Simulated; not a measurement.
# AsICa2Se, a composed functional with spin-orbit coupling: a self-consistent calculation at fixed positions

Program: an electronic-structure code (development build), plane waves with its own PAW datasets. The cell is a crystal's, with a point defect. It was generated, and needn't be a real material.

## Input

Lengths are in Å, energies in eV and positions fractional. Keys for the starting density, mixing and convergence are left out.

```yaml
crystal:
  lattice:
    - [2.297443, 3.929012, 0.097899]
    - [-2.292738, 3.926296, 0.105525]
    - [-2.307193, 1.506317, 7.772415]
  atoms:
    - { symbol: As, position: [0.477629, 0.968241, 0.516846] }
    - { symbol: I, position: [0.980787, 0.038332, 0.986251] }
    - { symbol: Ca, position: [0.232252, 0.561628, 0.672917] }
    - { symbol: Ca, position: [0.792253, 0.380865, 0.34651] }
    - { symbol: Se, position: [0.632393, 0.6277, 0.938487] }
kpoints:
  mp_grid: { grid: [3, 3, 1], shift: [0, 0, 0] }
magnetization:
  noncollinear: true
  spin_orbit: true
scf:
  occupations: { method: fermi_dirac }
hamiltonian:
  pseudopotentials: { kind: paw_fr }
  xc:
    exchange: pbe
    correlation: pbe
    exx: { coeff: 0.462, omega: 0.147 }
basis:
  ecutwfc: 420
```

## Result

The hybrid ran on the mesh above. Its free energy and density were then corrected to a 5×5×3 mesh, by adding the change that a PBE run showed between the two meshes.

- Free energy: -21480.6669 eV per cell, -4296.1334 eV per atom (its zero depends on the PAW datasets)
- Valence electrons: 68
- k-points at the start of the run: 5
- Spin: spinor wavefunctions, with every site's spin moment under 0.01 μB

Electrons near each atom are the smooth valence density's integral over a sphere (radii in Å: As 1.40, I 1.40, Ca 1.40, Se 1.40). The spheres may overlap, only waves up to 11 Å⁻¹ are summed, and the values aren't ionic charges.

| Atom | Electrons |
|---|---|
| As 1 | 14.26 |
| I 2 | 15.38 |
| Ca 3 | 8.45 |
| Ca 4 | 8.36 |
| Se 5 | 15.43 |

Long-wave Fourier components of the smooth valence density, as its integral over the cell times exp(-iG·r), in electrons:

| h k l | d, Å | Re | Im |
|---|---|---|---|
| 0 0 1 | 7.727 | 6.06 | 9.04 |
| 1 0 0 | 3.923 | -5.68 | 8.89 |
| 0 1 1 | 3.922 | -11.7 | 2.09 |
| 0 0 2 | 3.864 | 26.4 | 9.05 |
| 1 1 0 | 3.836 | 5.00 | -17.4 |
| 1 1 1 | 3.776 | 14.3 | -9.95 |
| 1 0 -1 | 3.725 | 6.65 | 14.9 |
| 0 1 0 | 3.715 | 3.52 | 6.42 |
| 0 1 2 | 3.314 | 20.5 | 0.10 |
| 1 0 1 | 3.308 | 19.9 | 6.52 |
| 1 1 -1 | 3.174 | 21.8 | -6.74 |
| 1 1 2 | 3.074 | 14.6 | -9.31 |
| 1 0 -2 | 2.979 | 9.61 | 7.23 |
| 0 1 -1 | 2.969 | 5.54 | 6.30 |

This state isn't known to be the ground state.
